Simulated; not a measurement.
# Mg4Ge2O8, r2SCAN: a self-consistent calculation at fixed positions

Program: an electronic-structure code (development build), plane waves with its own PAW datasets. The cell is strained, with displaced atoms. It was generated, and needn't be a real material.

## Input

Lengths are in Å, energies in eV and positions fractional. Keys for the starting density, mixing and convergence are left out.

```yaml
crystal:
  lattice:
    - [-0.124018, 4.192328, 4.190239]
    - [4.121491, -0.142675, 4.208896]
    - [3.97297, 4.062464, 0.005846]
  atoms:
    - { symbol: Mg, position: [0.004832, 0.001684, 0.987674] }
    - { symbol: Mg, position: [0.503475, 0.006494, 0.990652] }
    - { symbol: Mg, position: [0.994507, 0.006937, 0.490631] }
    - { symbol: Mg, position: [0.998282, 0.492882, 0.023607] }
    - { symbol: Ge, position: [0.631818, 0.626903, 0.614577] }
    - { symbol: Ge, position: [0.367217, 0.38476, 0.372379] }
    - { symbol: O, position: [0.754962, 0.753665, 0.257316] }
    - { symbol: O, position: [0.255057, 0.744746, 0.246937] }
    - { symbol: O, position: [0.750233, 0.753081, 0.7576] }
    - { symbol: O, position: [0.757622, 0.257631, 0.243309] }
    - { symbol: O, position: [0.747007, 0.248907, 0.754984] }
    - { symbol: O, position: [0.241443, 0.259841, 0.745467] }
    - { symbol: O, position: [0.244784, 0.747463, 0.740393] }
    - { symbol: O, position: [0.247093, 0.257542, 0.245303] }
kpoints:
  mp_grid: { grid: [4, 4, 4], shift: [0.0, 0.0, 0.0] }
magnetization:
  spin_polarized: false
scf:
  occupations: { method: fermi_dirac }
  lower_state_search: "off"
hamiltonian:
  pseudopotentials: { kind: paw }
  xc: r2scan
basis:
  ecutwfc: 500
```

## Result

- Free energy: -20874.3900 eV per cell, -1491.0279 eV per atom (its zero depends on the PAW datasets)
- Energy extrapolated to zero smearing: -20874.3900 eV per cell
- Valence electrons: 116
- k-points at the start of the run: 36
- Spin: not polarised

Electrons near each atom are the smooth valence density's integral over a sphere (radii in Å: Mg 1.40, Ge 1.40, O 0.95). The spheres may overlap, only waves up to 11 Å⁻¹ are summed, and the values aren't ionic charges.

| Atom | Electrons |
|---|---|
| Mg 1 | 9.68 |
| Mg 2 | 9.65 |
| Mg 3 | 9.70 |
| Mg 4 | 9.86 |
| Ge 5 | 14.39 |
| Ge 6 | 14.49 |
| O 7 | 5.90 |
| O 8 | 5.82 |
| O 9 | 5.81 |
| O 10 | 5.79 |
| O 11 | 5.79 |
| O 12 | 5.84 |
| O 13 | 5.77 |
| O 14 | 5.86 |

Long-wave Fourier components of the smooth valence density, as the integral over the cell of the density times exp(-iG·r), in electrons:

| h k l | d, Å | Re | Im |
|---|---|---|---|
| 0 1 0 | 4.931 | -0.85 | -0.54 |
| 1 0 0 | 4.902 | 1.94 | 0.27 |
| 1 1 1 | 4.709 | -0.94 | 0.74 |
| 0 0 1 | 4.700 | 0.15 | -1.21 |
| 1 1 0 | 4.197 | -0.44 | 0.16 |
| 1 0 1 | 4.192 | -0.54 | -1.16 |
| 0 1 1 | 4.103 | 1.03 | 1.07 |
| 1 -1 0 | 3.033 | 18.7 | 2.35 |
| 0 1 -1 | 2.970 | 18.6 | -4.21 |
| 2 1 1 | 2.962 | -18.5 | -0.16 |
| 1 2 1 | 2.942 | -18.4 | 0.95 |
| 1 0 -1 | 2.925 | 18.3 | 0.91 |
| 1 1 2 | 2.841 | -18.0 | 0.43 |
| 1 -1 1 | 2.574 | -24.9 | -0.80 |

This state isn't known to be the ground state.
